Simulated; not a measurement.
# Ho3Al9, PBE: a self-consistent calculation at fixed positions

Program: an electronic-structure code (development build), plane waves with its own PAW datasets. The cell matches entry 1535345 of the Crystallography Open Database, at 1.015 times its volume per atom.

## Input

Lengths are in Å, energies in eV and positions fractional. Keys for the starting density, mixing and convergence are left out.

```yaml
crystal:
  lattice:
    - [6.162847, 0.0, 0.0]
    - [-3.081423, 5.337184, 0.0]
    - [0.0, -3.558119, 7.03052]
  atoms:
    - { symbol: Ho, position: [0.0, 0.0, 0.0] }
    - { symbol: Al, position: [0.5, 0.0, 0.0] }
    - { symbol: Al, position: [0.0, 0.5, 0.0] }
    - { symbol: Al, position: [0.5, 0.5, 0.0] }
    - { symbol: Ho, position: [0.21754, 0.43508, 0.65262] }
    - { symbol: Ho, position: [0.78246, 0.56492, 0.34738] }
    - { symbol: Al, position: [0.2964, 0.5928, 0.3309] }
    - { symbol: Al, position: [0.7381, 0.0345, 0.3309] }
    - { symbol: Al, position: [0.2964, 0.0345, 0.3309] }
    - { symbol: Al, position: [0.2619, 0.9655, 0.6691] }
    - { symbol: Al, position: [0.7036, 0.4072, 0.6691] }
    - { symbol: Al, position: [0.7036, 0.9655, 0.6691] }
kpoints:
  mp_grid: { grid: [4, 4, 3], shift: [0.0, 0.0, 0.5] }
magnetization:
  spin_polarized: false
scf:
  occupations: { method: fermi_dirac }
  lower_state_search: "off"
hamiltonian:
  pseudopotentials: { kind: paw }
  xc: pbe
basis:
  ecutwfc: 420
```

## Result

- Free energy: -38793.2942 eV per cell, -3232.7745 eV per atom (its zero depends on the PAW datasets)
- Energy extrapolated to zero smearing: -38792.2897 eV per cell
- Valence electrons: 90
- k-points at the start of the run: 17
- Spin: not polarised

Electrons near each atom are the smooth valence density's integral over a sphere (radii in Å: Ho 1.40, Al 1.40). The spheres may overlap, only waves up to 11 Å⁻¹ are summed, and the values aren't ionic charges.

| Atom | Electrons |
|---|---|
| Ho 1 | 19.08 |
| Al 2 | 2.05 |
| Al 3 | 2.05 |
| Al 4 | 2.05 |
| Ho 5 | 19.09 |
| Ho 6 | 19.09 |
| Al 7 | 2.13 |
| Al 8 | 2.13 |
| Al 9 | 2.13 |
| Al 10 | 2.13 |
| Al 11 | 2.13 |
| Al 12 | 2.13 |

Long-wave Fourier components of the smooth valence density, as its integral over the cell times exp(-iG·r), in electrons:

| h k l | d, Å | Re | Im |
|---|---|---|---|
| 0 0 1 | 7.030 | -2.68 | 0.00 |
| 0 1 -1 | 5.174 | 20.8 | 0.00 |
| 1 -1 0 | 5.174 | 20.8 | 0.00 |
| 1 0 0 | 5.174 | 20.8 | 0.00 |
| 0 1 0 | 4.762 | -12.4 | 0.00 |
| 1 -1 1 | 4.762 | -12.4 | 0.00 |
| 1 0 -1 | 4.762 | -12.4 | 0.00 |
| 0 1 -2 | 3.751 | 34.8 | 0.00 |
| 1 0 1 | 3.751 | 34.8 | 0.00 |
| 1 -1 -1 | 3.751 | 34.8 | 0.00 |
| 0 0 2 | 3.515 | 4.62 | 0.00 |
| 0 1 1 | 3.309 | 37.7 | 0.00 |
| 1 -1 2 | 3.309 | 37.7 | 0.00 |
| 1 0 -2 | 3.309 | 37.7 | 0.00 |

This state isn't known to be the ground state.
